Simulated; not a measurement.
# Rh2, HSE06: a self-consistent calculation at fixed positions

Program: an electronic-structure code (development build), plane waves with its own PAW datasets. The cell is a known structure type with other elements put in, at an estimated volume. It was generated, and needn't be a real material.

## Input

Lengths are in Å, energies in eV and positions fractional. Keys for the starting density, mixing and convergence are left out.

```yaml
crystal:
  lattice:
    - [1.34395, 2.327786, 0.0]
    - [-1.34395, 2.327786, 0.0]
    - [0.0, 0.0, 4.23808]
  atoms:
    - { symbol: Rh, position: [0.3333, 0.3334, 0.25], spin: 1.0 }
    - { symbol: Rh, position: [0.6666, 0.6667, 0.75], spin: -1.0 }
kpoints:
  mp_grid: { grid: [8, 8, 4], shift: [0, 0, 0] }
magnetization:
  spin_polarized: true
scf:
  occupations: { method: fermi_dirac }
hamiltonian:
  pseudopotentials: { kind: paw }
  xc: hse06
basis:
  ecutwfc: 420
```

## Result

- Free energy: -12809.2886 eV per cell, -6404.6443 eV per atom (its zero depends on the PAW datasets)
- Energy extrapolated to zero smearing: -12809.2564 eV per cell
- Valence electrons: 34
- k-points at the start of the run: 63
- Spin: collinear
- Total spin moment of the cell: about -2.1 μB

Electrons near each atom are the smooth valence density's integral over a sphere (radii in Å: Rh 1.40). The spheres may overlap, only waves up to 11 Å⁻¹ are summed, and the values aren't ionic charges. The spin moments are the program's own, from other spheres that don't overlap.

| Atom | Electrons | Spin moment, μB |
|---|---|---|
| Rh 1 | 16.56 | -1.13 |
| Rh 2 | 16.56 | -1.13 |

Long-wave Fourier components of the smooth valence density, as its integral over the cell times exp(-iG·r), in electrons:

| h k l | d, Å | Re | Im |
|---|---|---|---|
| 0 1 0 | 2.328 | -8.20 | 0.00 |
| 1 0 0 | 2.328 | -8.20 | 0.00 |
| 1 1 0 | 2.328 | -8.20 | 0.00 |
| 0 0 2 | 2.119 | -14.5 | 0.00 |
| 0 1 1 | 2.040 | -11.8 | 0.00 |
| 0 1 -1 | 2.040 | 11.8 | 0.00 |
| 1 0 1 | 2.040 | -11.8 | 0.00 |
| 1 0 -1 | 2.040 | 11.8 | 0.00 |
| 1 1 1 | 2.040 | 11.8 | 0.00 |
| 1 1 -1 | 2.040 | -11.8 | 0.00 |
| 0 1 2 | 1.567 | 4.20 | 0.00 |
| 0 1 -2 | 1.567 | 4.20 | 0.00 |
| 1 0 2 | 1.567 | 4.20 | 0.00 |
| 1 0 -2 | 1.567 | 4.20 | 0.00 |

This state isn't known to be the ground state.
